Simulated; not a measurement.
# YBaFe2O5, a composed functional: a self-consistent calculation at fixed positions

Program: an electronic-structure code (development build), plane waves with its own PAW datasets. The cell is strained, with displaced atoms. It was generated, and needn't be a real material.

## Input

Lengths are in Å, energies in eV and positions fractional. Keys for the starting density, mixing and convergence are left out.

```yaml
crystal:
  lattice:
    - [3.979975, 0.023215, 0.0645]
    - [0.023129, 3.931779, 0.010316]
    - [0.124155, 0.019931, 7.295001]
  atoms:
    - { symbol: "Y", position: [0.955038, 0.012485, 0.504536] }
    - { symbol: Ba, position: [0.997061, 0.98577, 0.011928] }
    - { symbol: Fe, position: [0.527036, 0.518657, 0.249014] }
    - { symbol: Fe, position: [0.518054, 0.502092, 0.708022] }
    - { symbol: O, position: [0.492329, 0.48786, 0.990394] }
    - { symbol: O, position: [0.480007, 0.008545, 0.286796] }
    - { symbol: O, position: [0.496598, 0.00913, 0.698205] }
    - { symbol: O, position: [0.976924, 0.530242, 0.329978] }
    - { symbol: O, position: [0.991185, 0.506333, 0.667575] }
kpoints:
  mp_grid: { grid: [5, 5, 3], shift: [0.0, 0.5, 0.0] }
magnetization:
  spin_polarized: false
scf:
  occupations: { method: fermi_dirac }
  lower_state_search: "off"
hamiltonian:
  pseudopotentials: { kind: paw }
  xc: { exchange: { b88: 0.83, slater: 0.17 }, correlation: pbe }
basis:
  ecutwfc: 420
```

## Result

- Free energy: -21537.6218 eV per cell, -2393.0691 eV per atom (its zero depends on the PAW datasets)
- Energy extrapolated to zero smearing: -21537.4335 eV per cell
- Valence electrons: 83
- k-points at the start of the run: 38
- Spin: not polarised

Electrons near each atom are the smooth valence density's integral over a sphere (radii in Å: Y 1.40, Ba 1.40, Fe 1.40, O 0.95). The spheres may overlap, only waves up to 11 Å⁻¹ are summed, and the values aren't ionic charges.

| Atom | Electrons |
|---|---|
| Y 1 | 9.00 |
| Ba 2 | 7.41 |
| Fe 3 | 16.23 |
| Fe 4 | 16.14 |
| O 5 | 5.62 |
| O 6 | 5.64 |
| O 7 | 5.67 |
| O 8 | 5.66 |
| O 9 | 5.69 |

Long-wave Fourier components of the smooth valence density, as the integral over the cell of the density times exp(-iG·r), in electrons:

| h k l | d, Å | Re | Im |
|---|---|---|---|
| 0 0 1 | 7.292 | -8.14 | -0.70 |
| 1 0 0 | 3.978 | -18.9 | 5.72 |
| 0 1 0 | 3.932 | -18.8 | 1.82 |
| 0 0 2 | 3.646 | -20.8 | -7.79 |
| 1 0 1 | 3.542 | -4.81 | -2.61 |
| 0 1 1 | 3.468 | 0.57 | -0.20 |
| 0 1 -1 | 3.453 | -3.42 | 0.36 |
| 1 0 -1 | 3.445 | -5.96 | -2.46 |
| 1 1 0 | 2.813 | 16.2 | -2.69 |
| 1 -1 0 | 2.780 | 16.6 | -3.24 |
| 1 0 2 | 2.733 | 26.3 | 3.30 |
| 0 1 2 | 2.680 | 19.7 | 1.87 |
| 0 1 -2 | 2.667 | 20.5 | -5.70 |
| 1 1 1 | 2.648 | 3.88 | 0.44 |

This state isn't known to be the ground state. Spin polarisation was switched off, and a magnetic state may lie much lower.
